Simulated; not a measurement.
# Mo2B4, PBE +U with spin-orbit coupling: a self-consistent calculation at fixed positions

Program: an electronic-structure code (development build), plane waves with its own PAW datasets. The cell matches entry 1510763 of the Crystallography Open Database, at 1.044 times its volume per atom.

## Input

Lengths are in Å, energies in eV and positions fractional. Keys for the starting density, mixing and convergence are left out.

```yaml
crystal:
  lattice:
    - [6.16635436, 0.0, 0.0]
    - [-1.54158859, 2.67010854, 0.0]
    - [0.0, 0.0, 3.09940977]
  atoms:
    - { symbol: Mo, position: [0.0, 0.0, 0.0], spin: 2, spin_axis: [0.0, 0.0, 1.0] }
    - { symbol: Mo, position: [0.5, 0.0, 0.0], spin: 2, spin_axis: [0.0, 0.0, 1.0] }
    - { symbol: B, position: [0.16665, 0.6667, 0.5] }
    - { symbol: B, position: [0.66665, 0.6667, 0.5] }
    - { symbol: B, position: [0.3333, 0.3333, 0.5] }
    - { symbol: B, position: [0.8333, 0.3333, 0.5] }
kpoints:
  mp_grid: { grid: [4, 7, 6], shift: [0.5, 0.0, 0.5] }
magnetization:
  noncollinear: true
  spin_orbit: true
scf:
  occupations: { method: fermi_dirac, width: 0.1199 }
hamiltonian:
  pseudopotentials: { kind: paw_fr }
  xc: pbe
  hubbard:
    projectors: atomic
    sites: [{ species: Mo, l: d, u: 3.72, j: 0.67 }]
basis:
  ecutwfc: 420
```

## Result

- Free energy: -10533.5599 eV per cell, -1755.5933 eV per atom (its zero depends on the PAW datasets)
- Energy extrapolated to zero smearing: -10533.5049 eV per cell
- Valence electrons: 40
- k-points at the start of the run: 84
- Spin: spinor wavefunctions, with every site's spin moment under 0.01 μB

Electrons near each atom are the smooth valence density's integral over a sphere (radii in Å: Mo 1.40, B 1.15). The spheres may overlap, only waves up to 11 Å⁻¹ are summed, and the values aren't ionic charges.

| Atom | Electrons |
|---|---|
| Mo 1 | 13.23 |
| Mo 2 | 13.23 |
| B 3 | 3.48 |
| B 4 | 3.48 |
| B 5 | 3.48 |
| B 6 | 3.48 |

Eigenvalues of the Hubbard occupation matrices (spin and orbital together):

- Mo 1 4d: 0.67 0.67 0.71 0.71 0.72 0.73 0.76 0.76 0.76 0.76
- Mo 2 4d: 0.67 0.67 0.71 0.71 0.72 0.73 0.76 0.76 0.76 0.76

Long-wave Fourier components of the smooth valence density, as its integral over the cell times exp(-iG·r), in electrons:

| h k l | d, Å | Re | Im |
|---|---|---|---|
| 0 0 1 | 3.099 | 10.2 | 0.00 |
| 2 0 0 | 2.670 | 11.3 | 0.00 |
| 2 -1 0 | 2.670 | 11.3 | 0.00 |
| 0 1 0 | 2.670 | 11.3 | 0.00 |
| 2 0 1 | 2.023 | 9.99 | 0.00 |
| 2 0 -1 | 2.023 | 9.99 | 0.00 |
| 2 -1 1 | 2.023 | 9.99 | 0.00 |
| 2 -1 -1 | 2.023 | 9.99 | 0.00 |
| 0 1 1 | 2.023 | 9.99 | 0.00 |
| 0 1 -1 | 2.023 | 9.99 | 0.00 |
| 0 0 2 | 1.550 | 5.21 | 0.00 |
| 4 -1 0 | 1.542 | 4.98 | 0.00 |
| 2 1 0 | 1.542 | 4.99 | 0.00 |
| 2 -2 0 | 1.542 | 4.98 | 0.00 |

This state isn't known to be the ground state.
